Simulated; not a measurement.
# WI, r2SCAN: a self-consistent calculation at fixed positions

Program: an electronic-structure code (development build), plane waves with its own PAW datasets. The cell is a known structure type with other elements put in, then strained and with its atoms displaced. It was generated, and needn't be a real material.

## Input

Lengths are in Å, energies in eV and positions fractional. Keys for the starting density, mixing and convergence are left out.

```yaml
crystal:
  lattice:
    - [1.985967, 3.426395, -0.000263]
    - [-1.890358, 3.371196, 0.013802]
    - [-0.013729, 0.00763, 3.858998]
  atoms:
    - { symbol: W, position: [0.952314, 0.036772, 0.029744] }
    - { symbol: I, position: [0.621509, 0.717392, 0.497126] }
kpoints:
  mp_grid: { grid: [5, 5, 5], shift: [0.5, 0.5, 0.0] }
magnetization:
  spin_polarized: false
scf:
  occupations: { method: methfessel_paxton, width: 0.0586 }
  lower_state_search: "off"
hamiltonian:
  pseudopotentials: { kind: paw }
  xc: r2scan
basis:
  ecutwfc: 500
```

## Result

- Free energy: -17920.4727 eV per cell, -8960.2363 eV per atom (its zero depends on the PAW datasets)
- Energy extrapolated to zero smearing: -17920.4728 eV per cell
- Valence electrons: 31
- k-points at the start of the run: 63
- Spin: not polarised

Electrons near each atom are the smooth valence density's integral over a sphere (radii in Å: W 1.40, I 1.40). The spheres may overlap, only waves up to 11 Å⁻¹ are summed, and the values aren't ionic charges.

| Atom | Electrons |
|---|---|
| W 1 | 12.11 |
| I 2 | 15.11 |

Long-wave Fourier components of the smooth valence density, as its integral over the cell times exp(-iG·r), in electrons:

| h k l | d, Å | Re | Im |
|---|---|---|---|
| 0 0 1 | 3.859 | -2.90 | -1.98 |
| 1 0 0 | 3.408 | -0.05 | 10.1 |
| 1 1 0 | 3.398 | 2.43 | -8.76 |
| 0 1 0 | 3.326 | 5.69 | 8.78 |
| 1 0 -1 | 2.560 | 11.4 | -3.29 |
| 1 1 1 | 2.555 | 10.3 | 6.70 |
| 1 0 1 | 2.549 | 12.2 | -5.22 |
| 1 1 -1 | 2.545 | 10.3 | 8.74 |
| 0 1 1 | 2.530 | 7.20 | -10.7 |
| 0 1 -1 | 2.509 | 7.35 | -8.56 |
| 2 1 0 | 1.980 | 9.84 | 2.98 |
| 1 -1 0 | 1.938 | 8.33 | 5.41 |
| 1 2 0 | 1.932 | 9.46 | -2.74 |
| 0 0 2 | 1.929 | 9.48 | -1.10 |

This state isn't known to be the ground state.
